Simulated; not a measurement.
# CsWP2S7, r2SCAN: a self-consistent calculation at fixed positions

Program: an electronic-structure code (development build), plane waves with its own PAW datasets. The cell is a known structure type with other elements put in, at an estimated volume. It was generated, and needn't be a real material.

## Input

Lengths are in Å, energies in eV and positions fractional. Keys for the starting density, mixing and convergence are left out.

```yaml
crystal:
  lattice:
    - [4.304239, 4.785156, 0.0]
    - [4.304239, -4.785156, 0.0]
    - [0.891766, 0.0, -6.708511]
  atoms:
    - { symbol: Cs, position: [0.89716, 0.10284, 0.0] }
    - { symbol: W, position: [0.48837, 0.51163, 0.5] }
    - { symbol: P, position: [0.94007, 0.66113, 0.5753] }
    - { symbol: P, position: [0.33887, 0.05993, 0.4247] }
    - { symbol: S, position: [0.67587, 0.64289, 0.7663] }
    - { symbol: S, position: [0.35711, 0.32413, 0.2337] }
    - { symbol: S, position: [0.84387, 0.52393, 0.3352] }
    - { symbol: S, position: [0.47607, 0.15613, 0.6648] }
    - { symbol: S, position: [0.17438, 0.54942, 0.7166] }
    - { symbol: S, position: [0.45058, 0.82562, 0.2834] }
    - { symbol: S, position: [0.0073, 0.9927, 0.5] }
kpoints:
  mp_grid: { grid: [3, 3, 3], shift: [0.0, 0.0, 0.0] }
magnetization:
  spin_polarized: false
scf:
  occupations: { method: fermi_dirac }
  lower_state_search: "off"
hamiltonian:
  pseudopotentials: { kind: paw }
  xc: r2scan
basis:
  ecutwfc: 500
```

## Result

- Free energy: -23947.8272 eV per cell, -2177.0752 eV per atom (its zero depends on the PAW datasets)
- Energy extrapolated to zero smearing: -23947.7393 eV per cell
- Valence electrons: 75
- k-points at the start of the run: 10
- Spin: not polarised

Electrons near each atom are the smooth valence density's integral over a sphere (radii in Å: Cs 1.40, W 1.40, P 1.39, S 1.32). The spheres may overlap, only waves up to 11 Å⁻¹ are summed, and the values aren't ionic charges.

| Atom | Electrons |
|---|---|
| Cs 1 | 6.68 |
| W 2 | 12.54 |
| P 3 | 5.59 |
| P 4 | 5.59 |
| S 5 | 5.55 |
| S 6 | 5.55 |
| S 7 | 5.53 |
| S 8 | 5.53 |
| S 9 | 5.56 |
| S 10 | 5.56 |
| S 11 | 5.51 |

Long-wave Fourier components of the smooth valence density, as its integral over the cell times exp(-iG·r), in electrons:

| h k l | d, Å | Re | Im |
|---|---|---|---|
| 0 0 1 | 6.708 | -23.5 | 0.00 |
| 0 1 0 | 6.369 | -9.95 | 0.88 |
| 1 0 0 | 6.369 | -9.95 | -0.88 |
| 0 1 1 | 4.864 | 7.71 | -8.45 |
| 1 0 1 | 4.864 | 7.71 | 8.45 |
| 1 -1 0 | 4.785 | 13.7 | -3.20 |
| 0 1 -1 | 4.408 | 12.6 | -1.98 |
| 1 0 -1 | 4.408 | 12.6 | 1.98 |
| 1 1 0 | 4.267 | 4.12 | 0.00 |
| 1 -1 1 | 3.896 | -7.39 | 9.83 |
| 1 -1 -1 | 3.896 | -7.39 | 9.83 |
| 1 1 1 | 3.836 | -8.70 | 0.00 |
| 1 1 -1 | 3.403 | 2.71 | 0.00 |
| 0 0 2 | 3.354 | 2.44 | 0.00 |

This state isn't known to be the ground state.
